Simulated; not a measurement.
# GeS4Cu2Cd, a composed functional: a self-consistent calculation at fixed positions

Program: an electronic-structure code (development build), plane waves with its own PAW datasets. The cell is a crystal's, with a point defect. It was generated, and needn't be a real material.

## Input

Lengths are in Å, energies in eV and positions fractional. Keys for the starting density, mixing and convergence are left out.

```yaml
crystal:
  lattice:
    - [-0.00462, 5.532461, 0.043548]
    - [5.47746, -0.00462, 0.018486]
    - [2.717997, 2.72052, -5.290968]
  atoms:
    - { symbol: Ge, position: [0.48929, 0.514671, 0.00342] }
    - { symbol: S, position: [0.613229, 0.630331, 0.252045] }
    - { symbol: S, position: [0.355415, 0.892486, 0.752347] }
    - { symbol: S, position: [0.124847, 0.117809, 0.248165] }
    - { symbol: S, position: [0.867762, 0.36149, 0.76905] }
    - { symbol: Cu, position: [0.770875, 0.233928, 0.479846] }
    - { symbol: Cu, position: [0.252067, 0.730942, 0.487079] }
    - { symbol: Cd, position: [0.02067, 0.008535, 0.985454] }
kpoints:
  mp_grid: { grid: [4, 4, 4], shift: [0.0, 0.5, 0.0] }
magnetization:
  spin_polarized: false
scf:
  occupations: { method: gaussian, width: 0.256 }
  lower_state_search: "off"
hamiltonian:
  pseudopotentials: { kind: paw }
  xc: { exchange: { rpw86: 0.65, b88: 0.35 }, correlation: lyp }
basis:
  ecutwfc: 420
```

## Result

- Free energy: -29557.6115 eV per cell, -3694.7014 eV per atom (its zero depends on the PAW datasets)
- Energy extrapolated to zero smearing: -29557.5958 eV per cell
- Valence electrons: 96
- k-points at the start of the run: 32
- Spin: not polarised

Electrons near each atom are the smooth valence density's integral over a sphere (radii in Å: Ge 1.40, S 1.32, Cu 1.40, Cd 1.40). The spheres may overlap, only waves up to 11 Å⁻¹ are summed, and the values aren't ionic charges.

| Atom | Electrons |
|---|---|
| Ge 1 | 12.93 |
| S 2 | 5.48 |
| S 3 | 5.58 |
| S 4 | 5.54 |
| S 5 | 5.47 |
| Cu 6 | 18.58 |
| Cu 7 | 18.66 |
| Cd 8 | 19.33 |

Long-wave Fourier components of the smooth valence density, as the integral over the cell of the density times exp(-iG·r), in electrons:

| h k l | d, Å | Re | Im |
|---|---|---|---|
| 0 0 1 | 5.321 | -4.50 | -2.28 |
| 1 0 0 | 4.941 | 7.07 | -3.57 |
| 0 1 0 | 4.884 | 5.67 | -0.26 |
| 1 0 1 | 4.877 | 4.28 | -0.48 |
| 0 1 1 | 4.857 | 5.35 | 1.79 |
| 1 -1 0 | 3.896 | -5.45 | 5.89 |
| 1 1 1 | 3.889 | -5.60 | -6.76 |
| 1 1 0 | 3.164 | 53.9 | -13.2 |
| 1 -1 -1 | 3.153 | 50.7 | 2.44 |
| 1 -1 1 | 3.134 | 53.5 | -12.1 |
| 1 1 2 | 3.116 | 52.4 | 17.9 |
| 1 0 -1 | 3.008 | 1.50 | -3.52 |
| 0 1 -1 | 2.987 | 4.14 | -1.73 |
| 0 1 2 | 2.968 | 4.65 | 3.08 |

This state isn't known to be the ground state.
